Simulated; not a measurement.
# Ca2N2Bi2S4, PBE: a self-consistent calculation at fixed positions

Program: an electronic-structure code (development build), plane waves with its own PAW datasets. The cell is a known structure type with other elements put in, at an estimated volume. It was generated, and needn't be a real material.

## Input

Lengths are in Å, energies in eV and positions fractional. Keys for the starting density, mixing and convergence are left out.

```yaml
crystal:
  lattice:
    - [3.962986, 0.0, 0.0]
    - [0.0, 3.962986, 0.0]
    - [0.0, 0.0, 13.421106]
  atoms:
    - { symbol: Ca, position: [0.25, 0.25, 0.1025] }
    - { symbol: Ca, position: [0.75, 0.75, 0.8975] }
    - { symbol: "N", position: [0.75, 0.25, 0.0] }
    - { symbol: "N", position: [0.25, 0.75, 0.0] }
    - { symbol: Bi, position: [0.25, 0.25, 0.6286] }
    - { symbol: Bi, position: [0.75, 0.75, 0.3714] }
    - { symbol: S, position: [0.25, 0.25, 0.379] }
    - { symbol: S, position: [0.75, 0.75, 0.621] }
    - { symbol: S, position: [0.25, 0.25, 0.811] }
    - { symbol: S, position: [0.75, 0.75, 0.189] }
kpoints:
  mp_grid: { grid: [5, 5, 2], shift: [0.5, 0.5, 0.0] }
magnetization:
  spin_polarized: false
scf:
  occupations: { method: fermi_dirac }
  lower_state_search: "off"
hamiltonian:
  pseudopotentials: { kind: paw }
  xc: pbe
basis:
  ecutwfc: 420
```

## Result

- Free energy: -32804.3084 eV per cell, -3280.4308 eV per atom (its zero depends on the PAW datasets)
- Energy extrapolated to zero smearing: -32804.1664 eV per cell
- Valence electrons: 84
- k-points at the start of the run: 12
- Spin: not polarised

Electrons near each atom are the smooth valence density's integral over a sphere (radii in Å: Ca 1.40, N 1.02, Bi 1.40, S 1.32). The spheres may overlap, only waves up to 11 Å⁻¹ are summed, and the values aren't ionic charges.

| Atom | Electrons |
|---|---|
| Ca 1 | 8.56 |
| Ca 2 | 8.56 |
| N 3 | 4.42 |
| N 4 | 4.42 |
| Bi 5 | 12.74 |
| Bi 6 | 12.74 |
| S 7 | 5.28 |
| S 8 | 5.28 |
| S 9 | 5.30 |
| S 10 | 5.30 |

Long-wave Fourier components of the smooth valence density, as its integral over the cell times exp(-iG·r), in electrons:

| h k l | d, Å | Re | Im |
|---|---|---|---|
| 0 0 1 | 13.421 | 1.34 | 0.00 |
| 0 0 2 | 6.711 | 6.10 | 0.00 |
| 0 0 3 | 4.474 | 17.1 | 0.00 |
| 0 1 1 | 3.801 | 7.71 | 0.00 |
| 0 1 -1 | 3.801 | -7.71 | 0.00 |
| 1 0 1 | 3.801 | 7.71 | 0.00 |
| 1 0 -1 | 3.801 | -7.71 | 0.00 |
| 0 1 2 | 3.412 | -18.8 | 0.00 |
| 0 1 -2 | 3.412 | 18.8 | 0.00 |
| 1 0 2 | 3.412 | -18.8 | 0.00 |
| 1 0 -2 | 3.412 | 18.8 | 0.00 |
| 0 0 4 | 3.355 | -26.2 | 0.00 |
| 0 1 3 | 2.966 | -6.37 | 0.00 |
| 0 1 -3 | 2.966 | 6.37 | 0.00 |

This state isn't known to be the ground state.
